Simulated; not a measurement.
# CaRe, a composed functional: a self-consistent calculation at fixed positions

Program: an electronic-structure code (development build), plane waves with its own PAW datasets. The cell is a known structure type with other elements put in, at an estimated volume. It was generated, and needn't be a real material.

## Input

Lengths are in Å, energies in eV and positions fractional. Keys for the starting density, mixing and convergence are left out.

```yaml
crystal:
  lattice:
    - [0.0, 2.69708436, 2.69708436]
    - [2.69708436, 0.0, 2.69708436]
    - [2.69708436, 2.69708436, 0.0]
  atoms:
    - { symbol: Ca, position: [0.0, 0.0, 0.0] }
    - { symbol: Re, position: [0.5, 0.5, 0.5] }
kpoints:
  mp_grid: { grid: [6, 6, 6], shift: [0.0, 0.0, 0.0] }
magnetization:
  spin_polarized: false
scf:
  occupations: { method: fermi_dirac }
  lower_state_search: "off"
hamiltonian:
  pseudopotentials: { kind: paw }
  xc: { exchange: { rpw86: 0.23, rpbe: 0.77 }, correlation: lyp }
basis:
  ecutwfc: 420
```

## Result

- Free energy: -12702.6854 eV per cell, -6351.3427 eV per atom (its zero depends on the PAW datasets)
- Energy extrapolated to zero smearing: -12702.6362 eV per cell
- Valence electrons: 25
- k-points at the start of the run: 16
- Spin: not polarised

Electrons near each atom are the smooth valence density's integral over a sphere (radii in Å: Ca 1.40, Re 1.40). The spheres may overlap, only waves up to 11 Å⁻¹ are summed, and the values aren't ionic charges.

| Atom | Electrons |
|---|---|
| Ca 1 | 9.15 |
| Re 2 | 13.58 |

Long-wave Fourier components of the smooth valence density, as its integral over the cell times exp(-iG·r), in electrons:

| h k l | d, Å | Re | Im |
|---|---|---|---|
| 0 0 1 | 3.114 | -2.68 | 0.00 |
| 0 1 0 | 3.114 | -2.68 | 0.00 |
| 1 0 0 | 3.114 | -2.68 | 0.00 |
| 1 1 1 | 3.114 | -2.68 | 0.00 |
| 0 1 1 | 2.697 | 12.5 | 0.00 |
| 1 0 1 | 2.697 | 12.5 | 0.00 |
| 1 1 0 | 2.697 | 12.5 | 0.00 |
| 0 1 -1 | 1.907 | 7.52 | 0.00 |
| 1 0 -1 | 1.907 | 7.52 | 0.00 |
| 1 1 2 | 1.907 | 7.52 | 0.00 |
| 1 2 1 | 1.907 | 7.52 | 0.00 |
| 1 -1 0 | 1.907 | 7.52 | 0.00 |
| 2 1 1 | 1.907 | 7.52 | 0.00 |
| 0 1 2 | 1.626 | -0.45 | 0.00 |

This state isn't known to be the ground state.
